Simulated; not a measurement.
# V6Si12, PBE: a self-consistent calculation at fixed positions

Program: an electronic-structure code (development build), plane waves with its own PAW datasets. The cell is a slab in vacuum. It was generated, and needn't be a real material.

## Input

Lengths are in Å, energies in eV and positions fractional. Keys for the starting density, mixing and convergence are left out.

```yaml
crystal:
  lattice:
    - [5.356312, 0.0, 0.0]
    - [0.022514, 5.298861, 0.0]
    - [0.0, 0.0, 21.86031]
  atoms:
    - { symbol: V, position: [0.006864, 0.97878, 0.041461] }
    - { symbol: V, position: [0.002495, 0.997326, 0.204873] }
    - { symbol: V, position: [0.020981, 0.007938, 0.367866] }
    - { symbol: V, position: [0.496755, 0.502706, 0.121671] }
    - { symbol: V, position: [0.512416, 0.51083, 0.286733] }
    - { symbol: V, position: [0.52211, 0.519675, 0.451113] }
    - { symbol: Si, position: [0.297239, 0.30499, 0.040865] }
    - { symbol: Si, position: [0.309924, 0.305944, 0.206044] }
    - { symbol: Si, position: [0.328656, 0.301952, 0.367267] }
    - { symbol: Si, position: [0.192826, 0.807129, 0.122812] }
    - { symbol: Si, position: [0.204577, 0.812766, 0.286682] }
    - { symbol: Si, position: [0.212087, 0.803128, 0.454089] }
    - { symbol: Si, position: [0.692311, 0.693012, 0.038027] }
    - { symbol: Si, position: [0.706801, 0.692295, 0.203499] }
    - { symbol: Si, position: [0.71662, 0.696668, 0.367528] }
    - { symbol: Si, position: [0.800417, 0.20546, 0.126266] }
    - { symbol: Si, position: [0.821575, 0.199756, 0.288379] }
    - { symbol: Si, position: [0.830655, 0.19465, 0.451639] }
kpoints:
  mp_grid: { grid: [4, 4, 1], shift: [0.5, 0.0, 0.0] }
magnetization:
  spin_polarized: false
scf:
  occupations: { method: fermi_dirac }
  lower_state_search: "off"
hamiltonian:
  pseudopotentials: { kind: paw }
  xc: pbe
basis:
  ecutwfc: 420
```

## Result

- Free energy: -25085.2337 eV per cell, -1393.6241 eV per atom (its zero depends on the PAW datasets)
- Energy extrapolated to zero smearing: -25084.8930 eV per cell
- Valence electrons: 126
- k-points at the start of the run: 8
- Spin: not polarised

Electrons near each atom are the smooth valence density's integral over a sphere (radii in Å: V 1.40, Si 1.40). The spheres may overlap, only waves up to 11 Å⁻¹ are summed, and the values aren't ionic charges.

| Atom | Electrons |
|---|---|
| V 1 | 12.41 |
| V 2 | 12.96 |
| V 3 | 12.94 |
| V 4 | 12.92 |
| V 5 | 12.92 |
| V 6 | 12.39 |
| Si 7 | 3.16 |
| Si 8 | 3.39 |
| Si 9 | 3.44 |
| Si 10 | 3.57 |
| Si 11 | 3.50 |
| Si 12 | 3.18 |
| Si 13 | 3.19 |
| Si 14 | 3.47 |
| Si 15 | 3.47 |
| Si 16 | 3.41 |
| Si 17 | 3.46 |
| Si 18 | 3.13 |

Long-wave Fourier components of the smooth valence density, as its integral over the cell times exp(-iG·r), in electrons:

| h k l | d, Å | Re | Im |
|---|---|---|---|
| 0 0 1 | 21.860 | 2.18 | -81.1 |
| 0 0 2 | 10.930 | -2.26 | -0.26 |
| 0 0 3 | 7.287 | 2.17 | -25.7 |
| 0 0 4 | 5.465 | -2.02 | -0.98 |
| 1 0 0 | 5.356 | 0.40 | -0.04 |
| 0 1 0 | 5.299 | -0.12 | 3.24 |
| 1 0 1 | 5.202 | 9.14 | -1.32 |
| 1 0 -1 | 5.202 | 9.43 | -1.06 |
| 0 1 1 | 5.150 | 10.2 | 0.68 |
| 0 1 -1 | 5.150 | 7.84 | 0.42 |
| 1 0 2 | 4.810 | -0.73 | -0.56 |
| 1 0 -2 | 4.810 | 0.18 | 0.71 |
| 0 1 2 | 4.768 | 0.11 | 1.47 |
| 0 1 -2 | 4.768 | -0.89 | 2.15 |

This state isn't known to be the ground state.
